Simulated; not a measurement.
# In8Ni2La2, r2SCAN: a self-consistent calculation at fixed positions

Program: an electronic-structure code (development build), plane waves with its own PAW datasets. The cell is a crystal's, with a point defect. It was generated, and needn't be a real material.

## Input

Lengths are in Å, energies in eV and positions fractional. Keys for the starting density, mixing and convergence are left out.

```yaml
crystal:
  lattice:
    - [4.519597, -0.014092, -0.149745]
    - [2.286359, -8.58347, -0.014307]
    - [0.241256, 0.051772, -7.245665]
  atoms:
    - { symbol: In, position: [0.542343, 0.996575, 0.015852] }
    - { symbol: In, position: [0.4913, 0.002787, 0.465718] }
    - { symbol: In, position: [0.755109, 0.467267, 0.744267] }
    - { symbol: Ni, position: [0.166826, 0.559346, 0.250905] }
    - { symbol: In, position: [0.307662, 0.368834, 0.944603] }
    - { symbol: In, position: [0.651777, 0.64033, 0.474837] }
    - { symbol: In, position: [0.707012, 0.604591, 0.009436] }
    - { symbol: In, position: [0.32356, 0.372889, 0.557365] }
    - { symbol: La, position: [0.073114, 0.77286, 0.752881] }
    - { symbol: La, position: [0.833, 0.245778, 0.232285] }
    - { symbol: Ni, position: [0.902614, 0.150477, 0.725556] }
    - { symbol: In, position: [0.068452, 0.853819, 0.220962] }
kpoints:
  mp_grid: { grid: [4, 2, 3], shift: [0.5, 0.5, 0.5] }
magnetization:
  spin_polarized: false
scf:
  occupations: { method: fermi_dirac, width: 0.0133 }
  lower_state_search: "off"
hamiltonian:
  pseudopotentials: { kind: paw }
  xc: r2scan
basis:
  ecutwfc: 500
```

## Result

- Free energy: -69114.1060 eV per cell, -5759.5088 eV per atom (its zero depends on the PAW datasets)
- Energy extrapolated to zero smearing: -69114.1048 eV per cell
- Valence electrons: 162
- k-points at the start of the run: 12
- Spin: not polarised

Electrons near each atom are the smooth valence density's integral over a sphere (radii in Å: In 1.40, Ni 1.38, La 1.40). The spheres may overlap, only waves up to 11 Å⁻¹ are summed, and the values aren't ionic charges.

| Atom | Electrons |
|---|---|
| In 1 | 11.47 |
| In 2 | 11.42 |
| In 3 | 12.13 |
| Ni 4 | 17.51 |
| In 5 | 11.65 |
| In 6 | 11.66 |
| In 7 | 11.83 |
| In 8 | 11.62 |
| La 9 | 8.24 |
| La 10 | 8.19 |
| Ni 11 | 17.19 |
| In 12 | 11.53 |

Long-wave Fourier components of the smooth valence density, as its integral over the cell times exp(-iG·r), in electrons:

| h k l | d, Å | Re | Im |
|---|---|---|---|
| 0 1 0 | 8.576 | -18.5 | -1.51 |
| 0 0 1 | 7.233 | 0.51 | 1.90 |
| 0 1 -1 | 5.569 | -22.7 | -0.39 |
| 0 1 1 | 5.490 | 20.3 | 3.42 |
| 1 1 0 | 4.371 | -1.04 | 9.18 |
| 1 0 0 | 4.356 | 3.52 | 5.37 |
| 0 2 0 | 4.288 | 19.4 | -10.3 |
| 1 0 1 | 3.849 | -16.0 | 2.50 |
| 1 1 1 | 3.846 | 16.1 | 13.2 |
| 0 2 -1 | 3.712 | 4.01 | 12.4 |
| 0 2 1 | 3.665 | 1.84 | -3.58 |
| 1 1 -1 | 3.644 | -20.3 | -5.37 |
| 1 0 -1 | 3.625 | 23.0 | 1.75 |
| 0 0 2 | 3.617 | -9.18 | -5.57 |

This state isn't known to be the ground state.
